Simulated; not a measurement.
# K2F6Cu2, PBE: a self-consistent calculation at fixed positions

Program: an electronic-structure code (development build), plane waves with its own PAW datasets. The cell is strained, with displaced atoms. It was generated, and needn't be a real material.

## Input

Lengths are in Å, energies in eV and positions fractional. Keys for the starting density, mixing and convergence are left out.

```yaml
crystal:
  lattice:
    - [-2.847838, 2.854581, 3.888966]
    - [2.879508, -2.830354, 3.894527]
    - [2.974495, 2.957011, -3.870863]
  atoms:
    - { symbol: K, position: [0.995108, 0.993419, 0.992835], spin: 0.0 }
    - { symbol: K, position: [0.511634, 0.504469, 0.003883], spin: 0.0 }
    - { symbol: F, position: [0.725676, 0.22016, 0.951092], spin: 0.0 }
    - { symbol: F, position: [0.236966, 0.264723, 0.49619], spin: 0.0 }
    - { symbol: F, position: [0.275051, 0.772669, 0.048143], spin: 0.0 }
    - { symbol: F, position: [0.774594, 0.736501, 0.500122], spin: 0.0 }
    - { symbol: Cu, position: [0.502793, 0.006595, 0.498304], spin: 1.0 }
    - { symbol: Cu, position: [0.013172, 0.499545, 0.491767], spin: 1.0 }
    - { symbol: F, position: [0.758318, 0.240073, 0.493208], spin: 0.0 }
    - { symbol: F, position: [0.247703, 0.752869, 0.494603], spin: 0.0 }
kpoints:
  mp_grid: { grid: [4, 4, 4], shift: [0.0, 0.0, 0.0] }
magnetization:
  spin_polarized: true
scf:
  occupations: { method: tetrahedron }
hamiltonian:
  pseudopotentials: { kind: paw }
  xc: pbe
basis:
  ecutwfc: 420
```

## Result

- Free energy: -21172.9211 eV per cell, -2117.2921 eV per atom (its zero depends on the PAW datasets)
- Valence electrons: 98
- k-points at the start of the run: 36
- Spin: collinear
- Total spin moment of the cell: about 0.0 μB

Electrons near each atom are the smooth valence density's integral over a sphere (radii in Å: K 1.40, F 0.96, Cu 1.40). The spheres may overlap, only waves up to 11 Å⁻¹ are summed, and the values aren't ionic charges. The spin moments are the program's own, from other spheres that don't overlap.

| Atom | Electrons | Spin moment, μB |
|---|---|---|
| K 1 | 8.60 | 0.00 |
| K 2 | 8.55 | 0.00 |
| F 3 | 6.83 | 0.04 |
| F 4 | 6.81 | -0.05 |
| F 5 | 6.81 | 0.05 |
| F 6 | 6.80 | -0.04 |
| Cu 7 | 19.06 | 0.47 |
| Cu 8 | 19.04 | -0.46 |
| F 9 | 6.70 | 0.01 |
| F 10 | 6.71 | -0.01 |

Long-wave Fourier components of the smooth valence density, as the integral over the cell of the density times exp(-iG·r), in electrons:

| h k l | d, Å | Re | Im |
|---|---|---|---|
| 0 1 0 | 4.694 | 1.48 | -0.19 |
| 1 0 0 | 4.668 | -0.07 | -0.41 |
| 1 0 -1 | 4.659 | 0.22 | 2.05 |
| 0 1 -1 | 4.641 | -0.95 | 0.01 |
| 0 0 1 | 4.214 | -32.4 | -1.47 |
| 1 -1 0 | 4.035 | -31.8 | 1.05 |
| 1 1 -1 | 3.892 | 56.2 | -3.47 |
| 1 -1 -1 | 2.925 | 28.0 | -2.24 |
| 1 -1 1 | 2.904 | 28.0 | 0.26 |
| 1 1 0 | 2.873 | -8.07 | 2.50 |
| 1 1 -2 | 2.845 | -7.78 | 3.41 |
| 0 2 -1 | 2.803 | -7.83 | 1.39 |
| 2 0 -1 | 2.799 | -7.75 | 1.55 |
| 0 1 1 | 2.524 | 4.77 | 1.80 |

This state isn't known to be the ground state.
